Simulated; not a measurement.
# F6NaTiRb2, r2SCAN: a self-consistent calculation at fixed positions

Program: an electronic-structure code (development build), plane waves with its own PAW datasets. The cell is disordered. It was generated, and needn't be a real material.

## Input

Lengths are in Å, energies in eV and positions fractional. Keys for the starting density, mixing and convergence are left out.

```yaml
crystal:
  lattice:
    - [5.76511, -0.109882, 0.603811]
    - [0.85682, 4.89193, 1.588935]
    - [0.153987, 0.189555, 5.729496]
  atoms:
    - { symbol: F, position: [0.657137, 0.295819, 0.894744] }
    - { symbol: F, position: [0.846454, 0.137323, 0.471564] }
    - { symbol: F, position: [0.554273, 0.209626, 0.610068] }
    - { symbol: F, position: [0.350526, 0.791545, 0.053119] }
    - { symbol: F, position: [0.752534, 0.408295, 0.086224] }
    - { symbol: F, position: [0.575927, 0.665802, 0.910361] }
    - { symbol: Na, position: [0.256561, 0.008336, 0.500018] }
    - { symbol: Ti, position: [0.871325, 0.903512, 0.876266] }
    - { symbol: Rb, position: [0.770492, 0.645875, 0.466986] }
    - { symbol: Rb, position: [0.204419, 0.326958, 0.909702] }
kpoints:
  mp_grid: { grid: [3, 4, 4], shift: [0.5, 0.0, 0.5] }
magnetization:
  spin_polarized: false
scf:
  occupations: { method: fermi_dirac }
  lower_state_search: "off"
hamiltonian:
  pseudopotentials: { kind: paw }
  xc: r2scan
basis:
  ecutwfc: 500
```

## Result

- Free energy: -15397.5266 eV per cell, -1539.7527 eV per atom (its zero depends on the PAW datasets)
- Energy extrapolated to zero smearing: -15397.4088 eV per cell
- Valence electrons: 81
- k-points at the start of the run: 24
- Spin: not polarised

Electrons near each atom are the smooth valence density's integral over a sphere (radii in Å: F 0.96, Na 1.40, Ti 1.40, Rb 1.40). The spheres may overlap, only waves up to 11 Å⁻¹ are summed, and the values aren't ionic charges.

| Atom | Electrons |
|---|---|
| F 1 | 6.77 |
| F 2 | 6.72 |
| F 3 | 6.75 |
| F 4 | 6.69 |
| F 5 | 6.76 |
| F 6 | 6.80 |
| Na 7 | 8.27 |
| Ti 8 | 10.52 |
| Rb 9 | 7.54 |
| Rb 10 | 7.53 |

Long-wave Fourier components of the smooth valence density, as its integral over the cell times exp(-iG·r), in electrons:

| h k l | d, Å | Re | Im |
|---|---|---|---|
| 1 0 0 | 5.689 | -6.46 | 17.0 |
| 0 0 1 | 5.378 | 9.06 | 14.2 |
| 0 1 0 | 4.854 | 5.77 | -4.77 |
| 0 1 1 | 4.379 | -9.07 | 11.4 |
| 1 0 1 | 4.064 | -8.22 | -1.40 |
| 1 1 0 | 3.984 | 10.5 | -7.89 |
| 1 1 1 | 3.841 | -6.53 | -2.30 |
| 1 0 -1 | 3.769 | -0.53 | 5.73 |
| 1 -1 0 | 3.457 | 2.46 | -8.85 |
| 1 -1 -1 | 3.189 | 1.88 | 0.85 |
| 0 1 -1 | 3.133 | -15.9 | 3.87 |
| 2 0 0 | 2.845 | -17.4 | 4.13 |
| 1 1 -1 | 2.802 | 16.3 | -1.17 |
| 0 1 2 | 2.763 | 0.53 | 1.70 |

This state isn't known to be the ground state.
